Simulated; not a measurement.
# Y2Rh6B2, PBE: a self-consistent calculation at fixed positions

Program: an electronic-structure code (development build), plane waves with its own PAW datasets. The cell is a slab in vacuum. It was generated, and needn't be a real material.

## Input

Lengths are in Å, energies in eV and positions fractional. Keys for the starting density, mixing and convergence are left out.

```yaml
crystal:
  lattice:
    - [4.248297, 0.0, 0.0]
    - [-0.001781, -4.2277, 0.0]
    - [0.0, 0.0, 23.39969233]
  atoms:
    - { symbol: "Y", position: [0.977986, 0.991113, 0.36325264] }
    - { symbol: "Y", position: [0.996609, 0.031812, 0.54378063] }
    - { symbol: Rh, position: [0.50332, 0.475282, 0.36452492] }
    - { symbol: Rh, position: [0.516644, 0.464945, 0.54234339] }
    - { symbol: Rh, position: [0.494399, 0.002545, 0.45918774] }
    - { symbol: Rh, position: [0.535668, 0.978657, 0.63461308] }
    - { symbol: Rh, position: [0.012601, 0.503944, 0.45478468] }
    - { symbol: Rh, position: [0.039055, 0.451381, 0.63519339] }
    - { symbol: B, position: [0.514338, 0.508274, 0.45122417] }
    - { symbol: B, position: [0.531238, 0.500735, 0.63674736] }
kpoints:
  mp_grid: { grid: [4, 4, 1], shift: [0.5, 0.5, 0.0] }
magnetization:
  spin_polarized: false
scf:
  occupations: { method: gaussian, width: 0.081 }
  lower_state_search: "off"
hamiltonian:
  pseudopotentials: { kind: paw }
  xc: pbe
efield:
  axis: 3
  dipole_correction: true
basis:
  ecutwfc: 420
```

## Result

- Free energy: -46429.0850 eV per cell, -4642.9085 eV per atom (its zero depends on the PAW datasets)
- Energy extrapolated to zero smearing: -46429.0654 eV per cell
- Valence electrons: 130
- k-points at the start of the run: 8
- Spin: not polarised

Electrons near each atom are the smooth valence density's integral over a sphere (radii in Å: Y 1.40, Rh 1.40, B 1.15). The spheres may overlap, only waves up to 11 Å⁻¹ are summed, and the values aren't ionic charges.

| Atom | Electrons |
|---|---|
| Y 1 | 8.81 |
| Y 2 | 9.03 |
| Rh 3 | 16.26 |
| Rh 4 | 16.37 |
| Rh 5 | 16.42 |
| Rh 6 | 16.25 |
| Rh 7 | 16.40 |
| Rh 8 | 16.23 |
| B 9 | 3.34 |
| B 10 | 3.04 |

Long-wave Fourier components of the smooth valence density, as its integral over the cell times exp(-iG·r), in electrons:

| h k l | d, Å | Re | Im |
|---|---|---|---|
| 0 0 1 | 23.400 | -104 | 4.15 |
| 0 0 2 | 11.700 | 45.4 | -4.10 |
| 0 0 3 | 7.800 | 8.59 | -1.37 |
| 0 0 4 | 5.850 | -28.0 | 9.47 |
| 0 0 5 | 4.680 | 12.1 | -15.2 |
| 1 0 0 | 4.248 | -16.3 | 1.60 |
| 0 1 0 | 4.228 | -15.4 | -8.02 |
| 1 0 1 | 4.180 | 13.4 | 0.89 |
| 1 0 -1 | 4.180 | 13.1 | -3.11 |
| 0 1 1 | 4.160 | 14.0 | 9.40 |
| 0 1 -1 | 4.160 | 10.8 | 3.61 |
| 1 0 2 | 3.993 | -5.82 | -1.86 |
| 1 0 -2 | 3.993 | -6.45 | 1.88 |
| 0 1 2 | 3.976 | -7.95 | -6.43 |

This state isn't known to be the ground state.
